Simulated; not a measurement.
# LaRh2Si2, PBE0: a self-consistent calculation at fixed positions

Program: an electronic-structure code (development build), plane waves with its own PAW datasets. The cell is a known structure type with other elements put in, at an estimated volume. It was generated, and needn't be a real material.

## Input

Lengths are in Å, energies in eV and positions fractional. Keys for the starting density, mixing and convergence are left out.

```yaml
crystal:
  lattice:
    - [0.0, 4.288405, 0.0]
    - [4.288405, 0.0, 0.0]
    - [2.144202, 2.144202, -4.944773]
  atoms:
    - { symbol: La, position: [0.0, 0.0, 0.0] }
    - { symbol: Rh, position: [0.75, 0.25, 0.5] }
    - { symbol: Rh, position: [0.25, 0.75, 0.5] }
    - { symbol: Si, position: [0.375, 0.375, 0.25] }
    - { symbol: Si, position: [0.625, 0.625, 0.75] }
kpoints:
  mp_grid: { grid: [3, 3, 2], shift: [0, 0, 0] }
magnetization:
  spin_polarized: false
scf:
  occupations: { method: fermi_dirac }
hamiltonian:
  pseudopotentials: { kind: paw }
  xc: pbe0
basis:
  ecutwfc: 420
```

## Result

The hybrid ran on the mesh above. Its free energy and density were then corrected to a 5×5×4 mesh, by adding the change that a PBE run showed between the two meshes.

- Free energy: -20340.6341 eV per cell, -4068.1268 eV per atom (its zero depends on the PAW datasets)
- Valence electrons: 53
- k-points at the start of the run: 8
- Spin: not polarised

Electrons near each atom are the smooth valence density's integral over a sphere (radii in Å: La 1.40, Rh 1.40, Si 1.40). The spheres may overlap, only waves up to 11 Å⁻¹ are summed, and the values aren't ionic charges.

| Atom | Electrons |
|---|---|
| La 1 | 8.15 |
| Rh 2 | 16.42 |
| Rh 3 | 16.42 |
| Si 4 | 3.61 |
| Si 5 | 3.61 |

Long-wave Fourier components of the smooth valence density, as its integral over the cell times exp(-iG·r), in electrons:

| h k l | d, Å | Re | Im |
|---|---|---|---|
| 0 0 1 | 4.945 | -21.2 | 0.00 |
| 0 1 0 | 3.934 | 3.13 | 0.00 |
| 0 1 1 | 3.934 | 3.13 | 0.00 |
| 1 0 0 | 3.934 | 3.13 | 0.00 |
| 1 0 1 | 3.934 | 3.13 | 0.00 |
| 1 1 1 | 3.032 | -15.5 | 0.00 |
| 1 -1 0 | 3.032 | -15.6 | 0.00 |
| 0 1 2 | 2.614 | 3.90 | 0.00 |
| 0 1 -1 | 2.614 | 3.90 | 0.00 |
| 1 0 2 | 2.614 | 3.90 | 0.00 |
| 1 0 -1 | 2.614 | 3.90 | 0.00 |
| 1 1 0 | 2.585 | 21.5 | 0.00 |
| 1 -1 -1 | 2.585 | 21.5 | 0.00 |
| 1 1 2 | 2.585 | 21.5 | 0.00 |

This state isn't known to be the ground state.
